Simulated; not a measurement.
# GaHSnBa, PBE0: a self-consistent calculation at fixed positions

Program: an electronic-structure code (development build), plane waves with its own PAW datasets. The cell is strained, with displaced atoms. It was generated, and needn't be a real material.

## Input

Lengths are in Å, energies in eV and positions fractional. Keys for the starting density, mixing and convergence are left out.

```yaml
crystal:
  lattice:
    - [4.645618, -0.012879, 0.019633]
    - [-2.333962, 4.043119, -0.010622]
    - [0.023201, -0.001099, 5.442022]
  atoms:
    - { symbol: Ga, position: [0.716809, 0.374715, 0.612265] }
    - { symbol: H, position: [0.684191, 0.308081, 0.92243] }
    - { symbol: Sn, position: [0.343333, 0.667181, 0.443146] }
    - { symbol: Ba, position: [0.055389, 0.000776, 0.003304] }
kpoints:
  mp_grid: { grid: [3, 3, 2], shift: [0, 0, 0] }
magnetization:
  spin_polarized: false
scf:
  occupations: { method: fermi_dirac }
hamiltonian:
  pseudopotentials: { kind: paw }
  xc: pbe0
basis:
  ecutwfc: 420
```

## Result

The hybrid ran on the mesh above. Its free energy and density were then corrected to a 5×5×4 mesh, by adding the change that a PBE run showed between the two meshes.

- Free energy: -15782.3091 eV per cell, -3945.5773 eV per atom (its zero depends on the PAW datasets)
- Valence electrons: 38
- k-points at the start of the run: 10
- Spin: not polarised

Electrons near each atom are the smooth valence density's integral over a sphere (radii in Å: Ga 1.40, H 0.66, Sn 1.40, Ba 1.40). The spheres may overlap, only waves up to 11 Å⁻¹ are summed, and the values aren't ionic charges.

| Atom | Electrons |
|---|---|
| Ga 1 | 12.01 |
| H 2 | 0.67 |
| Sn 3 | 12.27 |
| Ba 4 | 7.34 |

Long-wave Fourier components of the smooth valence density, as its integral over the cell times exp(-iG·r), in electrons:

| h k l | d, Å | Re | Im |
|---|---|---|---|
| 0 0 1 | 5.442 | -12.0 | 3.61 |
| 0 1 0 | 4.037 | -7.50 | 0.64 |
| 1 -1 0 | 4.036 | -5.97 | -1.95 |
| 1 0 0 | 4.017 | -3.30 | 0.70 |
| 1 -1 1 | 3.254 | 18.9 | -5.33 |
| 1 0 1 | 3.243 | 0.46 | -0.74 |
| 0 1 -1 | 3.243 | 5.42 | 0.37 |
| 0 1 1 | 3.241 | 20.0 | -5.58 |
| 1 -1 -1 | 3.230 | 2.61 | -0.71 |
| 1 0 -1 | 3.221 | 18.2 | -1.19 |
| 0 0 2 | 2.721 | 10.1 | -3.21 |
| 1 -2 0 | 2.334 | 16.1 | 0.40 |
| 1 1 0 | 2.323 | 14.9 | -5.22 |
| 2 -1 0 | 2.323 | 15.3 | -4.91 |

This state isn't known to be the ground state.
